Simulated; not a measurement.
# S2Mn2, PBE: a self-consistent calculation at fixed positions

Program: an electronic-structure code (development build), plane waves with its own PAW datasets. The cell is a known structure type with other elements put in, at an estimated volume, with no exact symmetry. It was generated, and needn't be a real material.

## Input

Lengths are in Å, energies in eV and positions fractional. Keys for the starting density, mixing and convergence are left out.

```yaml
crystal:
  lattice:
    - [-0.014474, 2.407031, 2.373449]
    - [4.641328, -0.024266, 4.742214]
    - [2.297114, 2.38114, 0.011417]
  atoms:
    - { symbol: S, position: [0.005634, 0.0087985, 0.973836] }
    - { symbol: Mn, position: [0.473918, 0.2597535, 0.493847], spin: 3.19, spin_axis: [0.0, 0.0, 1.0] }
    - { symbol: S, position: [0.005634, 0.5087985, 0.973836] }
    - { symbol: Mn, position: [0.473918, 0.7597535, 0.493847], spin: 3.19, spin_axis: [0.86603, 0.0, -0.5] }
kpoints:
  mp_grid: { grid: [7, 4, 7], shift: [0.0, 0.5, 0.5] }
magnetization:
  noncollinear: true
  spin_orbit: false
scf:
  occupations: { method: fermi_dirac, width: 0.0298 }
hamiltonian:
  pseudopotentials: { kind: paw }
  xc: pbe
basis:
  ecutwfc: 420
```

## Result

The moments were held by a constraint that the input above leaves out: spin_locking {"lock_directions": true}.

- Free energy: -9602.8303 eV per cell, -2400.7076 eV per atom (its zero depends on the PAW datasets)
- Energy extrapolated to zero smearing: -9602.8269 eV per cell
- Valence electrons: 42
- k-points at the start of the run: 98
- Spin: spinor wavefunctions
- Total spin moment of the cell: about (3.2, 0.0, 1.8) μB

Electrons near each atom are the smooth valence density's integral over a sphere (radii in Å: S 1.32, Mn 1.40). The spheres may overlap, only waves up to 11 Å⁻¹ are summed, and the values aren't ionic charges. The spin moments are the program's own, under a smooth weight round each atom that overlaps its neighbours', so an atom can show some of a neighbour's spin and they needn't add up to the total.

| Atom | Electrons | Spin moment (x, y, z), μB |
|---|---|---|
| S 1 | 5.78 | 0.13, 0.00, 0.07 |
| Mn 2 | 14.78 | 0.03, 0.00, 3.15 |
| S 3 | 5.78 | 0.12, 0.00, 0.08 |
| Mn 4 | 14.78 | 2.75, 0.00, -1.55 |

Long-wave Fourier components of the smooth valence density, as its integral over the cell times exp(-iG·r), in electrons:

| h k l | d, Å | Re | Im |
|---|---|---|---|
| 1 0 0 | 2.741 | -14.9 | -3.41 |
| 0 2 0 | 2.738 | -15.0 | 1.90 |
| 1 2 1 | 2.719 | -15.1 | -1.49 |
| 0 0 1 | 2.702 | -15.2 | -0.01 |
| 1 0 1 | 2.400 | 20.7 | 4.00 |
| 1 2 0 | 2.366 | 20.7 | 0.28 |
| 0 2 1 | 2.316 | 20.1 | -1.30 |
| 2 2 1 | 1.690 | 12.6 | 2.99 |
| 0 2 -1 | 1.680 | 12.6 | -2.11 |
| 1 -2 0 | 1.680 | 12.3 | 3.51 |
| 1 4 1 | 1.659 | 12.5 | -0.55 |
| 1 2 2 | 1.653 | 12.4 | 1.50 |
| 1 0 -1 | 1.652 | 12.3 | 1.44 |
| 2 0 1 | 1.449 | -9.46 | -3.61 |
